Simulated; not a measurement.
# LaZn4As3, PBE0: a self-consistent calculation at fixed positions

Program: an electronic-structure code (development build), plane waves with its own PAW datasets. The cell is a known structure type with other elements put in, then strained and with its atoms displaced. It was generated, and needn't be a real material.

## Input

Lengths are in Å, energies in eV and positions fractional. Keys for the starting density, mixing and convergence are left out.

```yaml
crystal:
  lattice:
    - [2.126705, 3.835249, 0.016942]
    - [-2.189841, 3.871701, -0.028659]
    - [0.140841, -2.586756, 11.368098]
  atoms:
    - { symbol: La, position: [0.47975, 0.483602, 0.491365] }
    - { symbol: Zn, position: [0.154059, 0.084813, 0.281191] }
    - { symbol: Zn, position: [0.887604, 0.892215, 0.726047] }
    - { symbol: Zn, position: [0.30511, 0.296919, 0.914824] }
    - { symbol: Zn, position: [0.747578, 0.74613, 0.10845] }
    - { symbol: As, position: [0.257529, 0.197111, 0.68264] }
    - { symbol: As, position: [0.792345, 0.775086, 0.329902] }
    - { symbol: As, position: [0.067743, 0.953187, 0.015485] }
kpoints:
  mp_grid: { grid: [3, 3, 1], shift: [0, 0, 0] }
magnetization:
  spin_polarized: false
scf:
  occupations: { method: fermi_dirac, width: 0.0122 }
hamiltonian:
  pseudopotentials: { kind: paw }
  xc: pbe0
basis:
  ecutwfc: 420
```

## Result

The hybrid ran on the mesh above. Its free energy and density were then corrected to a 5×5×2 mesh, by adding the change that a PBE run showed between the two meshes.

- Free energy: -34103.8681 eV per cell, -4262.9835 eV per atom (its zero depends on the PAW datasets)
- Valence electrons: 104
- k-points at the start of the run: 5
- Spin: not polarised

Electrons near each atom are the smooth valence density's integral over a sphere (radii in Å: La 1.40, Zn 1.40, As 1.40). The spheres may overlap, only waves up to 11 Å⁻¹ are summed, and the values aren't ionic charges.

| Atom | Electrons |
|---|---|
| La 1 | 8.15 |
| Zn 2 | 11.16 |
| Zn 3 | 11.13 |
| Zn 4 | 10.99 |
| Zn 5 | 11.11 |
| As 6 | 14.11 |
| As 7 | 14.23 |
| As 8 | 14.03 |

Long-wave Fourier components of the smooth valence density, as its integral over the cell times exp(-iG·r), in electrons:

| h k l | d, Å | Re | Im |
|---|---|---|---|
| 0 0 1 | 11.362 | 6.45 | -2.76 |
| 0 0 2 | 5.681 | -7.74 | -0.60 |
| 1 1 -1 | 3.830 | 15.9 | 0.39 |
| 0 0 3 | 3.787 | 32.9 | -6.54 |
| 0 1 0 | 3.761 | 23.5 | 4.77 |
| 1 1 0 | 3.756 | -19.2 | 6.35 |
| 1 0 0 | 3.723 | 16.6 | -6.91 |
| 0 1 -1 | 3.717 | -11.4 | 3.36 |
| 1 0 -1 | 3.639 | -6.95 | -0.76 |
| 1 1 -2 | 3.515 | 26.1 | 1.65 |
| 1 0 1 | 3.445 | 24.5 | -7.58 |
| 0 1 1 | 3.439 | 27.1 | 1.48 |
| 1 1 1 | 3.350 | -12.0 | 2.24 |
| 0 1 -2 | 3.342 | -16.3 | 5.12 |

This state isn't known to be the ground state.
